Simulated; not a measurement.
# Hg2Cr4Gd8, r2SCAN: a self-consistent calculation at fixed positions

Program: an electronic-structure code (development build), plane waves with its own PAW datasets. The cell is a known structure type with other elements put in, at an estimated volume. It was generated, and needn't be a real material.

## Input

Lengths are in Å, energies in eV and positions fractional. Keys for the starting density, mixing and convergence are left out.

```yaml
crystal:
  lattice:
    - [0.0, 5.549978, 5.549978]
    - [5.549978, 0.0, 5.549978]
    - [5.549978, 5.549978, 0.0]
  atoms:
    - { symbol: Hg, position: [0.375, 0.375, 0.375] }
    - { symbol: Hg, position: [0.625, 0.625, 0.625] }
    - { symbol: Cr, position: [0.0, 0.0, 0.0] }
    - { symbol: Cr, position: [0.5, 0.0, 0.0] }
    - { symbol: Cr, position: [0.0, 0.0, 0.5] }
    - { symbol: Cr, position: [0.0, 0.5, 0.0] }
    - { symbol: Gd, position: [0.22968, 0.22968, 0.22968] }
    - { symbol: Gd, position: [0.18904, 0.77032, 0.77032] }
    - { symbol: Gd, position: [0.22968, 0.22968, 0.81096] }
    - { symbol: Gd, position: [0.77032, 0.18904, 0.77032] }
    - { symbol: Gd, position: [0.81096, 0.22968, 0.22968] }
    - { symbol: Gd, position: [0.77032, 0.77032, 0.77032] }
    - { symbol: Gd, position: [0.22968, 0.81096, 0.22968] }
    - { symbol: Gd, position: [0.77032, 0.77032, 0.18904] }
kpoints:
  mp_grid: { grid: [3, 3, 3], shift: [0.0, 0.0, 0.0] }
magnetization:
  spin_polarized: false
scf:
  occupations: { method: fermi_dirac }
  lower_state_search: standard
hamiltonian:
  pseudopotentials: { kind: paw }
  xc: r2scan
basis:
  ecutwfc: 500
```

## Result

- Free energy: -115875.1438 eV per cell, -8276.7960 eV per atom (its zero depends on the PAW datasets)
- Energy extrapolated to zero smearing: -115874.6213 eV per cell
- Valence electrons: 240
- k-points at the start of the run: 4
- Spin: not polarised

Electrons near each atom are the smooth valence density's integral over a sphere (radii in Å: Hg 1.40, Cr 1.40, Gd 1.40). The spheres may overlap, only waves up to 11 Å⁻¹ are summed, and the values aren't ionic charges.

| Atom | Electrons |
|---|---|
| Hg 1 | 18.78 |
| Hg 2 | 18.78 |
| Cr 3 | 13.86 |
| Cr 4 | 13.86 |
| Cr 5 | 13.86 |
| Cr 6 | 13.86 |
| Gd 7 | 16.20 |
| Gd 8 | 16.20 |
| Gd 9 | 16.20 |
| Gd 10 | 16.20 |
| Gd 11 | 16.20 |
| Gd 12 | 16.20 |
| Gd 13 | 16.20 |
| Gd 14 | 16.20 |

Long-wave Fourier components of the smooth valence density, as its integral over the cell times exp(-iG·r), in electrons:

| h k l | d, Å | Re | Im |
|---|---|---|---|
| 0 0 1 | 6.409 | 24.0 | 0.00 |
| 0 1 0 | 6.409 | 24.0 | 0.00 |
| 1 0 0 | 6.409 | 24.0 | 0.00 |
| 1 1 1 | 6.409 | -24.0 | 0.00 |
| 0 1 -1 | 3.924 | 36.4 | 0.00 |
| 1 0 -1 | 3.924 | 36.4 | 0.00 |
| 1 1 2 | 3.924 | -36.4 | 0.00 |
| 1 -1 0 | 3.924 | 36.4 | 0.00 |
| 1 2 1 | 3.924 | -36.4 | 0.00 |
| 2 1 1 | 3.924 | -36.4 | 0.00 |
| 0 1 2 | 3.347 | 33.0 | 0.00 |
| 0 2 1 | 3.347 | 33.0 | 0.00 |
| 1 0 2 | 3.347 | 33.0 | 0.00 |
| 1 1 -1 | 3.347 | -33.0 | 0.00 |

This state isn't known to be the ground state.
